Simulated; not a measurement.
# Ho2, PBE: a self-consistent calculation at fixed positions

Program: an electronic-structure code (development build), plane waves with its own PAW datasets. The cell is a known structure type with other elements put in, then strained and with its atoms displaced. It was generated, and needn't be a real material.

## Input

Lengths are in Å, energies in eV and positions fractional. Keys for the starting density, mixing and convergence are left out.

```yaml
crystal:
  lattice:
    - [1.798039, 3.086266, -0.001272]
    - [-1.778743, 3.075126, 0.01369]
    - [-0.023509, 0.011265, 5.621343]
  atoms:
    - { symbol: Ho, position: [0.311192, 0.361467, 0.298723] }
    - { symbol: Ho, position: [0.564063, 0.664069, 0.880209] }
kpoints:
  mp_grid: { grid: [6, 6, 3], shift: [0.5, 0.0, 0.0] }
magnetization:
  spin_polarized: false
scf:
  occupations: { method: fermi_dirac }
  lower_state_search: "off"
hamiltonian:
  pseudopotentials: { kind: paw }
  xc: pbe
basis:
  ecutwfc: 420
```

## Result

- Free energy: -22633.7253 eV per cell, -11316.8627 eV per atom (its zero depends on the PAW datasets)
- Energy extrapolated to zero smearing: -22633.0946 eV per cell
- Valence electrons: 42
- k-points at the start of the run: 54
- Spin: not polarised

Electrons near each atom are the smooth valence density's integral over a sphere (radii in Å: Ho 1.40). The spheres may overlap, only waves up to 11 Å⁻¹ are summed, and the values aren't ionic charges.

| Atom | Electrons |
|---|---|
| Ho 1 | 19.04 |
| Ho 2 | 19.04 |

Long-wave Fourier components of the smooth valence density, as its integral over the cell times exp(-iG·r), in electrons:

| h k l | d, Å | Re | Im |
|---|---|---|---|
| 0 0 1 | 5.621 | 7.82 | -4.92 |
| 1 0 0 | 3.102 | -17.9 | -7.41 |
| 0 1 0 | 3.085 | -16.0 | 1.28 |
| 1 1 0 | 3.081 | -4.51 | -1.45 |
| 0 0 2 | 2.811 | -9.73 | 20.3 |
| 1 0 -1 | 2.722 | 7.50 | 10.6 |
| 0 1 1 | 2.715 | -18.9 | 14.1 |
| 1 0 1 | 2.710 | -21.6 | 3.71 |
| 1 1 1 | 2.706 | 22.2 | -5.68 |
| 1 1 -1 | 2.697 | -16.1 | -19.2 |
| 0 1 -1 | 2.694 | 14.2 | 7.45 |
| 1 0 -2 | 2.088 | 1.05 | 19.1 |
| 0 1 2 | 2.087 | 0.78 | -2.04 |
| 1 1 2 | 2.080 | 8.64 | -9.12 |

This state isn't known to be the ground state.
